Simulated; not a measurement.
# C4O8, r2SCAN: a self-consistent calculation at fixed positions

Program: an electronic-structure code (development build), plane waves with its own PAW datasets. The cell is strained, with displaced atoms. It was generated, and needn't be a real material.

## Input

Lengths are in Å, energies in eV and positions fractional. Keys for the starting density, mixing and convergence are left out.

```yaml
crystal:
  lattice:
    - [5.58714007, -0.02984437, 0.06647033]
    - [-0.02984437, 5.55190209, -0.01791992]
    - [0.06647033, -0.01791992, 5.46380874]
  atoms:
    - { symbol: C, position: [0.00331968, 0.99623269, 0.00644811] }
    - { symbol: C, position: [0.50087871, 0.00454471, 0.49653673] }
    - { symbol: C, position: [0.50759068, 0.50368197, 0.01169691] }
    - { symbol: C, position: [0.00765989, 0.4988397, 0.50964839] }
    - { symbol: O, position: [0.10925468, 0.11499175, 0.10861099] }
    - { symbol: O, position: [0.38893785, 0.88363498, 0.60656817] }
    - { symbol: O, position: [0.60333558, 0.38261848, 0.89486614] }
    - { symbol: O, position: [0.89327853, 0.61046084, 0.39546157] }
    - { symbol: O, position: [0.88666296, 0.8872264, 0.88634564] }
    - { symbol: O, position: [0.60817049, 0.10950483, 0.3922687] }
    - { symbol: O, position: [0.37572542, 0.59297558, 0.09976726] }
    - { symbol: O, position: [0.10657714, 0.3959464, 0.60729765] }
kpoints:
  mp_grid: { grid: [3, 3, 4], shift: [0.5, 0.0, 0.5] }
magnetization:
  spin_polarized: false
scf:
  occupations: { method: gaussian, width: 0.0188 }
  lower_state_search: "off"
hamiltonian:
  pseudopotentials: { kind: paw }
  xc: r2scan
basis:
  ecutwfc: 500
```

## Result

- Free energy: -5541.5239 eV per cell, -461.7937 eV per atom (its zero depends on the PAW datasets)
- Energy extrapolated to zero smearing: -5541.5239 eV per cell
- Valence electrons: 64
- k-points at the start of the run: 18
- Spin: not polarised

Electrons near each atom are the smooth valence density's integral over a sphere (radii in Å: C 1.06, O 0.95). The spheres may overlap, only waves up to 11 Å⁻¹ are summed, and the values aren't ionic charges.

| Atom | Electrons |
|---|---|
| C 1 | 6.97 |
| C 2 | 7.40 |
| C 3 | 7.53 |
| C 4 | 7.51 |
| O 5 | 6.29 |
| O 6 | 6.23 |
| O 7 | 6.28 |
| O 8 | 6.20 |
| O 9 | 6.16 |
| O 10 | 6.40 |
| O 11 | 6.40 |
| O 12 | 6.47 |

Long-wave Fourier components of the smooth valence density, as its integral over the cell times exp(-iG·r), in electrons:

| h k l | d, Å | Re | Im |
|---|---|---|---|
| 1 0 0 | 5.586 | 0.26 | -0.52 |
| 0 1 0 | 5.552 | -0.65 | -0.28 |
| 0 0 1 | 5.463 | -0.05 | 0.14 |
| 1 -1 0 | 3.959 | -0.37 | 0.08 |
| 1 0 1 | 3.953 | -0.56 | -0.22 |
| 1 1 0 | 3.917 | -0.28 | 1.61 |
| 0 1 -1 | 3.906 | 0.41 | -0.69 |
| 0 1 1 | 3.881 | -1.06 | -0.73 |
| 1 0 -1 | 3.859 | -0.07 | -0.27 |
| 1 -1 1 | 3.239 | 26.1 | -0.29 |
| 1 1 1 | 3.202 | 25.7 | 0.57 |
| 1 -1 -1 | 3.173 | 26.0 | 0.31 |
| 1 1 -1 | 3.165 | 25.3 | 0.68 |
| 2 0 0 | 2.793 | 13.8 | -0.21 |

This state isn't known to be the ground state.
